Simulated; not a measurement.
# Ge4Zr5, a composed functional: a self-consistent calculation at fixed positions

Program: an electronic-structure code (development build), plane waves with its own PAW datasets. The cell is a known structure type with other elements put in, at an estimated volume. It was generated, and needn't be a real material.

## Input

Lengths are in Å, energies in eV and positions fractional. Keys for the starting density, mixing and convergence are left out.

```yaml
crystal:
  lattice:
    - [0.0, 0.0, 3.479139]
    - [4.874417, -4.874417, 1.73957]
    - [4.874417, 4.874417, -1.73957]
  atoms:
    - { symbol: Ge, position: [0.28206, 0.76926, 0.33338] }
    - { symbol: Ge, position: [0.05132, 0.66662, 0.76926] }
    - { symbol: Ge, position: [0.71794, 0.23074, 0.66662] }
    - { symbol: Ge, position: [0.94868, 0.33338, 0.23074] }
    - { symbol: Zr, position: [0.0, 0.0, 0.0] }
    - { symbol: Zr, position: [0.36773, 0.94112, 0.67658] }
    - { symbol: Zr, position: [0.30885, 0.32342, 0.94112] }
    - { symbol: Zr, position: [0.63227, 0.05888, 0.32342] }
    - { symbol: Zr, position: [0.69115, 0.67658, 0.05888] }
kpoints:
  mp_grid: { grid: [3, 2, 2], shift: [0, 0, 0] }
magnetization:
  spin_polarized: false
scf:
  occupations: { method: fermi_dirac }
hamiltonian:
  pseudopotentials: { kind: paw }
  xc: { exchange: pbesol, correlation: pbesol, exx: { coeff: 0.193 } }
basis:
  ecutwfc: 420
```

## Result

The hybrid ran on the mesh above. Its free energy and density were then corrected to a 6×3×3 mesh, by adding the change that a PBEsol run showed between the two meshes.

- Free energy: -37764.3779 eV per cell, -4196.0420 eV per atom (its zero depends on the PAW datasets)
- Valence electrons: 116
- k-points at the start of the run: 8
- Spin: not polarised

Electrons near each atom are the smooth valence density's integral over a sphere (radii in Å: Ge 1.40, Zr 1.40). The spheres may overlap, only waves up to 11 Å⁻¹ are summed, and the values aren't ionic charges.

| Atom | Electrons |
|---|---|
| Ge 1 | 13.29 |
| Ge 2 | 13.29 |
| Ge 3 | 13.29 |
| Ge 4 | 13.29 |
| Zr 5 | 10.62 |
| Zr 6 | 10.48 |
| Zr 7 | 10.48 |
| Zr 8 | 10.48 |
| Zr 9 | 10.48 |

Long-wave Fourier components of the smooth valence density, as its integral over the cell times exp(-iG·r), in electrons:

| h k l | d, Å | Re | Im |
|---|---|---|---|
| 0 0 1 | 6.894 | 10.6 | 0.00 |
| 0 1 0 | 6.894 | 10.6 | 0.00 |
| 0 1 -1 | 4.874 | -8.65 | 0.00 |
| 0 1 1 | 4.874 | -8.65 | 0.00 |
| 0 0 2 | 3.447 | -22.0 | 0.00 |
| 0 2 0 | 3.447 | -22.0 | 0.00 |
| 1 0 0 | 3.277 | 8.23 | 0.00 |
| 1 0 -1 | 3.277 | 8.23 | 0.00 |
| 1 1 0 | 3.277 | 8.23 | 0.00 |
| 1 1 -1 | 3.277 | 8.24 | 0.00 |
| 0 1 -2 | 3.083 | 13.7 | 0.00 |
| 0 2 -1 | 3.083 | -6.68 | 0.00 |
| 0 1 2 | 3.083 | -6.68 | 0.00 |
| 0 2 1 | 3.083 | 13.7 | 0.00 |

This state isn't known to be the ground state.
